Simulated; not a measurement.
# FS2Cl6Sb, r2SCAN: a self-consistent calculation at fixed positions

Program: an electronic-structure code (development build), plane waves with its own PAW datasets. The cell is a known structure type with other elements put in, at an estimated volume. It was generated, and needn't be a real material.

## Input

Lengths are in Å, energies in eV and positions fractional. Keys for the starting density, mixing and convergence are left out.

```yaml
crystal:
  lattice:
    - [0.0, 0.0, 7.074263]
    - [4.652304, -3.990405, 3.537132]
    - [4.652304, 3.990405, -3.537132]
  atoms:
    - { symbol: F, position: [0.0, 0.5, 0.5] }
    - { symbol: S, position: [0.1834, 0.3166, 0.6834] }
    - { symbol: S, position: [0.8166, 0.6834, 0.3166] }
    - { symbol: Cl, position: [0.2947, 0.7053, 0.2947] }
    - { symbol: Cl, position: [0.7053, 0.2947, 0.7053] }
    - { symbol: Sb, position: [0.0, 0.0, 0.0] }
    - { symbol: Cl, position: [0.2389, 0.1778, 0.1778] }
    - { symbol: Cl, position: [0.2389, 0.8222, 0.8222] }
    - { symbol: Cl, position: [0.7611, 0.1778, 0.1778] }
    - { symbol: Cl, position: [0.7611, 0.8222, 0.8222] }
kpoints:
  mp_grid: { grid: [4, 3, 3], shift: [0.5, 0.5, 0.5] }
magnetization:
  spin_polarized: false
scf:
  occupations: { method: fermi_dirac }
  lower_state_search: "off"
hamiltonian:
  pseudopotentials: { kind: paw }
  xc: r2scan
basis:
  ecutwfc: 500
```

## Result

- Free energy: -15617.8356 eV per cell, -1561.7836 eV per atom (its zero depends on the PAW datasets)
- Energy extrapolated to zero smearing: -15617.7241 eV per cell
- Valence electrons: 76
- k-points at the start of the run: 12
- Spin: not polarised

Electrons near each atom are the smooth valence density's integral over a sphere (radii in Å: F 0.96, S 1.32, Cl 1.28, Sb 1.40). The spheres may overlap, only waves up to 11 Å⁻¹ are summed, and the values aren't ionic charges.

| Atom | Electrons |
|---|---|
| F 1 | 7.20 |
| S 2 | 6.32 |
| S 3 | 6.32 |
| Cl 4 | 6.22 |
| Cl 5 | 6.22 |
| Sb 6 | 13.27 |
| Cl 7 | 6.22 |
| Cl 8 | 6.22 |
| Cl 9 | 6.22 |
| Cl 10 | 6.22 |

Long-wave Fourier components of the smooth valence density, as its integral over the cell times exp(-iG·r), in electrons:

| h k l | d, Å | Re | Im |
|---|---|---|---|
| 0 0 1 | 6.058 | 9.47 | 0.00 |
| 0 1 0 | 6.058 | 9.47 | 0.00 |
| 1 0 -1 | 5.631 | 9.09 | 0.00 |
| 1 1 0 | 5.631 | 9.09 | 0.00 |
| 1 1 -1 | 5.294 | 20.3 | 0.00 |
| 1 0 0 | 5.294 | 20.3 | 0.00 |
| 0 1 1 | 4.652 | 22.8 | 0.00 |
| 0 1 -1 | 3.990 | 21.8 | 0.00 |
| 2 1 -1 | 3.537 | 12.9 | 0.00 |
| 1 0 -2 | 3.495 | 14.6 | 0.00 |
| 1 1 1 | 3.495 | 14.6 | 0.00 |
| 1 2 0 | 3.495 | 14.6 | 0.00 |
| 1 -1 -1 | 3.495 | 14.6 | 0.00 |
| 1 1 -2 | 3.256 | 1.56 | 0.00 |

This state isn't known to be the ground state.
